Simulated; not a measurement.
# PdPtF6, PBE: a self-consistent calculation at fixed positions

Program: an electronic-structure code (development build), plane waves with its own PAW datasets. The cell is strained, with displaced atoms. It was generated, and needn't be a real material.

## Input

Lengths are in Å, energies in eV and positions fractional. Keys for the starting density, mixing and convergence are left out.

```yaml
crystal:
  lattice:
    - [5.117059, 0.011521, 0.021816]
    - [-2.548552, 4.431661, -0.017224]
    - [0.014013, -2.965186, 4.852159]
  atoms:
    - { symbol: Pd, position: [0.986233, 0.987282, 0.995923] }
    - { symbol: Pt, position: [0.482828, 0.990978, 0.501855] }
    - { symbol: F, position: [0.27161, 0.154211, 0.734372] }
    - { symbol: F, position: [0.568727, 0.85072, 0.736661] }
    - { symbol: F, position: [0.891517, 0.45357, 0.727302] }
    - { symbol: F, position: [0.734598, 0.837654, 0.263521] }
    - { symbol: F, position: [0.425585, 0.163619, 0.276382] }
    - { symbol: F, position: [0.109917, 0.510984, 0.250184] }
kpoints:
  mp_grid: { grid: [4, 5, 4], shift: [0.5, 0.5, 0.5] }
magnetization:
  spin_polarized: false
scf:
  occupations: { method: fermi_dirac }
  lower_state_search: "off"
hamiltonian:
  pseudopotentials: { kind: paw }
  xc: pbe
basis:
  ecutwfc: 420
```

## Result

- Free energy: -24339.0669 eV per cell, -3042.3834 eV per atom (its zero depends on the PAW datasets)
- Energy extrapolated to zero smearing: -24338.9362 eV per cell
- Valence electrons: 78
- k-points at the start of the run: 40
- Spin: not polarised

Electrons near each atom are the smooth valence density's integral over a sphere (radii in Å: Pd 1.40, Pt 1.40, F 0.96). The spheres may overlap, only waves up to 11 Å⁻¹ are summed, and the values aren't ionic charges.

| Atom | Electrons |
|---|---|
| Pd 1 | 16.88 |
| Pt 2 | 17.51 |
| F 3 | 6.73 |
| F 4 | 6.70 |
| F 5 | 6.66 |
| F 6 | 6.66 |
| F 7 | 6.68 |
| F 8 | 6.69 |

Long-wave Fourier components of the smooth valence density, as the integral over the cell of the density times exp(-iG·r), in electrons:

| h k l | d, Å | Re | Im |
|---|---|---|---|
| 0 0 1 | 4.848 | -3.12 | 0.51 |
| 1 0 0 | 4.255 | -2.32 | -0.42 |
| 0 1 -1 | 4.248 | -2.23 | -0.43 |
| 1 -1 0 | 4.222 | -2.24 | 0.13 |
| 1 -1 1 | 3.795 | 27.5 | 0.10 |
| 0 1 0 | 3.783 | 27.1 | 0.33 |
| 1 0 -1 | 3.780 | 27.3 | 2.46 |
| 1 0 1 | 2.822 | 20.8 | 1.65 |
| 0 1 -2 | 2.816 | 19.5 | 0.45 |
| 1 -1 -1 | 2.797 | 19.5 | 2.67 |
| 1 1 -1 | 2.566 | 4.48 | 2.70 |
| 2 -1 0 | 2.558 | 5.26 | 3.01 |
| 1 -2 1 | 2.556 | 4.22 | -0.31 |
| 1 -1 2 | 2.440 | 3.91 | 0.69 |

This state isn't known to be the ground state.
